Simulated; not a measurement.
# Ti4Ge4Tb4, r2SCAN: a self-consistent calculation at fixed positions

Program: an electronic-structure code (development build), plane waves with its own PAW datasets. The cell matches entry 1526897 of the Crystallography Open Database, at 0.986 times its volume per atom.

## Input

Lengths are in Å, energies in eV and positions fractional. Keys for the starting density, mixing and convergence are left out.

```yaml
crystal:
  lattice:
    - [4.02030336, 4.02030336, 0.0]
    - [4.02030336, -4.02030336, 0.0]
    - [0.0, 0.0, 7.59965738]
  atoms:
    - { symbol: Ti, position: [0.0, 0.75, 0.0] }
    - { symbol: Ti, position: [0.5, 0.25, 0.0] }
    - { symbol: Ti, position: [0.0, 0.25, 0.0] }
    - { symbol: Ti, position: [0.5, 0.75, 0.0] }
    - { symbol: Ge, position: [0.25, 0.0, 0.247] }
    - { symbol: Ge, position: [0.75, 0.5, 0.247] }
    - { symbol: Ge, position: [0.25, 0.5, 0.753] }
    - { symbol: Ge, position: [0.75, 0.0, 0.753] }
    - { symbol: Tb, position: [0.25, 0.0, 0.656] }
    - { symbol: Tb, position: [0.75, 0.5, 0.656] }
    - { symbol: Tb, position: [0.25, 0.5, 0.344] }
    - { symbol: Tb, position: [0.75, 0.0, 0.344] }
kpoints:
  mp_grid: { grid: [3, 3, 3], shift: [0.5, 0.5, 0.0] }
magnetization:
  spin_polarized: true
scf:
  occupations: { method: fermi_dirac }
hamiltonian:
  pseudopotentials: { kind: paw }
  xc: r2scan
basis:
  ecutwfc: 500
```

## Result

- Free energy: -67066.2444 eV per cell, -5588.8537 eV per atom (its zero depends on the PAW datasets)
- Energy extrapolated to zero smearing: -67066.1262 eV per cell
- Valence electrons: 180
- k-points at the start of the run: 14 (the crystal's symmetry wasn't imposed)
- Spin: collinear
- Total spin moment of the cell: about 29.3 μB

Electrons near each atom are the smooth valence density's integral over a sphere (radii in Å: Ti 1.40, Ge 1.40, Tb 1.40). The spheres may overlap, only waves up to 11 Å⁻¹ are summed, and the values aren't ionic charges. The spin moments are the program's own, from other spheres that don't overlap.

| Atom | Electrons | Spin moment, μB |
|---|---|---|
| Ti 1 | 10.89 | 0.65 |
| Ti 2 | 10.89 | 0.65 |
| Ti 3 | 10.89 | 0.65 |
| Ti 4 | 10.89 | 0.65 |
| Ge 5 | 13.23 | -0.08 |
| Ge 6 | 13.23 | -0.08 |
| Ge 7 | 13.23 | -0.08 |
| Ge 8 | 13.23 | -0.08 |
| Tb 9 | 16.74 | 6.17 |
| Tb 10 | 16.74 | 6.17 |
| Tb 11 | 16.74 | 6.17 |
| Tb 12 | 16.74 | 6.17 |

Long-wave Fourier components of the smooth valence density, as its integral over the cell times exp(-iG·r), in electrons:

| h k l | d, Å | Re | Im |
|---|---|---|---|
| 0 0 1 | 7.600 | 6.46 | 0.00 |
| 0 0 2 | 3.800 | -30.3 | 0.00 |
| 1 1 1 | 3.554 | 0.44 | 0.00 |
| 1 1 -1 | 3.554 | -0.43 | 0.00 |
| 1 -1 1 | 3.554 | 0.44 | 0.00 |
| 1 -1 -1 | 3.554 | -0.44 | 0.00 |
| 0 2 0 | 2.843 | 54.1 | 0.00 |
| 2 0 0 | 2.843 | -54.1 | 0.00 |
| 1 1 2 | 2.761 | -40.8 | 0.00 |
| 1 1 -2 | 2.761 | 40.8 | 0.00 |
| 1 -1 2 | 2.761 | -40.8 | 0.00 |
| 1 -1 -2 | 2.761 | 40.8 | 0.00 |
| 0 2 1 | 2.663 | -48.5 | 0.00 |
| 0 2 -1 | 2.663 | -48.5 | 0.00 |

A later search on this cell and these settings reached a state 11 meV per atom lower, so the state above isn't the ground state. An open f shell has many self-consistent states, and a run often ends in a higher one.
